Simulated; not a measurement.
# S7P2Hg2, LDA: a self-consistent calculation at fixed positions

Program: an electronic-structure code (development build), plane waves with its own PAW datasets. The cell is strained, with displaced atoms. It was generated, and needn't be a real material.

## Input

Lengths are in Å, energies in eV and positions fractional. Keys for the starting density, mixing and convergence are left out.

```yaml
crystal:
  lattice:
    - [0.005816, 5.91493, 0.011329]
    - [5.498616, -2.952032, 0.00786]
    - [1.944992, -0.013412, -7.971557]
  atoms:
    - { symbol: S, position: [0.787107, 0.053711, 0.76081] }
    - { symbol: S, position: [0.736028, 0.940215, 0.236023] }
    - { symbol: S, position: [0.625124, 0.511087, 0.643876] }
    - { symbol: S, position: [0.101619, 0.478522, 0.356719] }
    - { symbol: P, position: [0.919696, 0.828576, 0.702538] }
    - { symbol: P, position: [0.090654, 0.176013, 0.290948] }
    - { symbol: Hg, position: [0.208595, 0.416824, 0.799495] }
    - { symbol: Hg, position: [0.783212, 0.568364, 0.200066] }
    - { symbol: S, position: [0.115761, 0.745489, 0.892729] }
    - { symbol: S, position: [0.380839, 0.258374, 0.108536] }
    - { symbol: S, position: [0.218501, 0.000205, 0.505798] }
kpoints:
  mp_grid: { grid: [4, 4, 3], shift: [0.0, 0.0, 0.5] }
magnetization:
  spin_polarized: false
scf:
  occupations: { method: fermi_dirac, width: 0.0108 }
  lower_state_search: "off"
hamiltonian:
  pseudopotentials: { kind: paw }
  xc: lda
basis:
  ecutwfc: 420
```

## Result

- Free energy: -34585.4320 eV per cell, -3144.1302 eV per atom (its zero depends on the PAW datasets)
- Energy extrapolated to zero smearing: -34585.4320 eV per cell
- Valence electrons: 92
- k-points at the start of the run: 26
- Spin: not polarised

Electrons near each atom are the smooth valence density's integral over a sphere (radii in Å: S 1.32, P 1.39, Hg 1.40). The spheres may overlap, only waves up to 11 Å⁻¹ are summed, and the values aren't ionic charges.

| Atom | Electrons |
|---|---|
| S 1 | 5.36 |
| S 2 | 5.36 |
| S 3 | 5.33 |
| S 4 | 5.38 |
| P 5 | 5.47 |
| P 6 | 5.38 |
| Hg 7 | 18.54 |
| Hg 8 | 18.58 |
| S 9 | 5.34 |
| S 10 | 5.36 |
| S 11 | 5.41 |

Long-wave Fourier components of the smooth valence density, as the integral over the cell of the density times exp(-iG·r), in electrons:

| h k l | d, Å | Re | Im |
|---|---|---|---|
| 0 0 1 | 7.976 | 6.25 | 0.17 |
| 0 1 0 | 5.348 | -23.1 | -1.57 |
| 1 0 0 | 5.182 | 15.6 | -0.95 |
| 1 -1 0 | 5.170 | 15.7 | -1.96 |
| 0 1 1 | 5.020 | -2.71 | 0.73 |
| 1 -1 -1 | 4.590 | 22.2 | -0.22 |
| 1 0 1 | 4.583 | 22.4 | 1.18 |
| 1 0 -1 | 4.142 | -21.8 | -0.99 |
| 1 -1 1 | 4.124 | -20.9 | 0.00 |
| 0 1 -1 | 4.026 | -13.6 | -1.09 |
| 0 0 2 | 3.988 | -32.5 | -0.66 |
| 0 1 2 | 3.631 | 21.5 | 1.13 |
| 1 -1 -2 | 3.353 | 12.4 | -1.04 |
| 1 0 2 | 3.344 | 12.2 | -0.51 |

This state isn't known to be the ground state.
